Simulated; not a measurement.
# Ru2, a composed functional: a self-consistent calculation at fixed positions

Program: an electronic-structure code (development build), plane waves with its own PAW datasets. The cell matches entry 8104268 of the Crystallography Open Database, at 1.030 times its volume per atom.

## Input

Lengths are in Å, energies in eV and positions fractional. Keys for the starting density, mixing and convergence are left out.

```yaml
crystal:
  lattice:
    - [2.725574, 0.0, 0.0]
    - [-1.362787, 2.360419, 0.0]
    - [0.0, 0.0, 4.316017]
  atoms:
    - { symbol: Ru, position: [0.3333, 0.6667, 0.25] }
    - { symbol: Ru, position: [0.6666, 0.3333, 0.75] }
kpoints:
  mp_grid: { grid: [7, 7, 4], shift: [0.0, 0.0, 0.5] }
magnetization:
  spin_polarized: false
scf:
  occupations: { method: cold, width: 0.0122 }
  lower_state_search: "off"
hamiltonian:
  pseudopotentials: { kind: paw }
  xc: { exchange: rpbe, correlation: pbe }
basis:
  ecutwfc: 420
```

## Result

- Free energy: -11771.9254 eV per cell, -5885.9627 eV per atom (its zero depends on the PAW datasets)
- Energy extrapolated to zero smearing: -11771.9252 eV per cell
- Valence electrons: 32
- k-points at the start of the run: 32
- Spin: not polarised

Electrons near each atom are the smooth valence density's integral over a sphere (radii in Å: Ru 1.40). The spheres may overlap, only waves up to 11 Å⁻¹ are summed, and the values aren't ionic charges.

| Atom | Electrons |
|---|---|
| Ru 1 | 15.36 |
| Ru 2 | 15.36 |

Long-wave Fourier components of the smooth valence density, as its integral over the cell times exp(-iG·r), in electrons:

| h k l | d, Å | Re | Im |
|---|---|---|---|
| 0 1 0 | 2.360 | -7.34 | 0.00 |
| 1 0 0 | 2.360 | -7.34 | 0.00 |
| 1 -1 0 | 2.360 | -7.34 | 0.00 |
| 0 0 2 | 2.158 | -12.9 | 0.00 |
| 0 1 1 | 2.071 | 10.5 | 0.00 |
| 0 1 -1 | 2.071 | -10.5 | 0.00 |
| 1 0 1 | 2.071 | -10.5 | 0.00 |
| 1 0 -1 | 2.071 | 10.5 | 0.00 |
| 1 -1 1 | 2.071 | 10.5 | 0.00 |
| 1 -1 -1 | 2.071 | -10.5 | 0.00 |
| 0 1 2 | 1.593 | 3.62 | 0.00 |
| 0 1 -2 | 1.593 | 3.62 | 0.00 |
| 1 0 2 | 1.593 | 3.63 | 0.00 |
| 1 0 -2 | 1.593 | 3.63 | 0.00 |

This state isn't known to be the ground state.
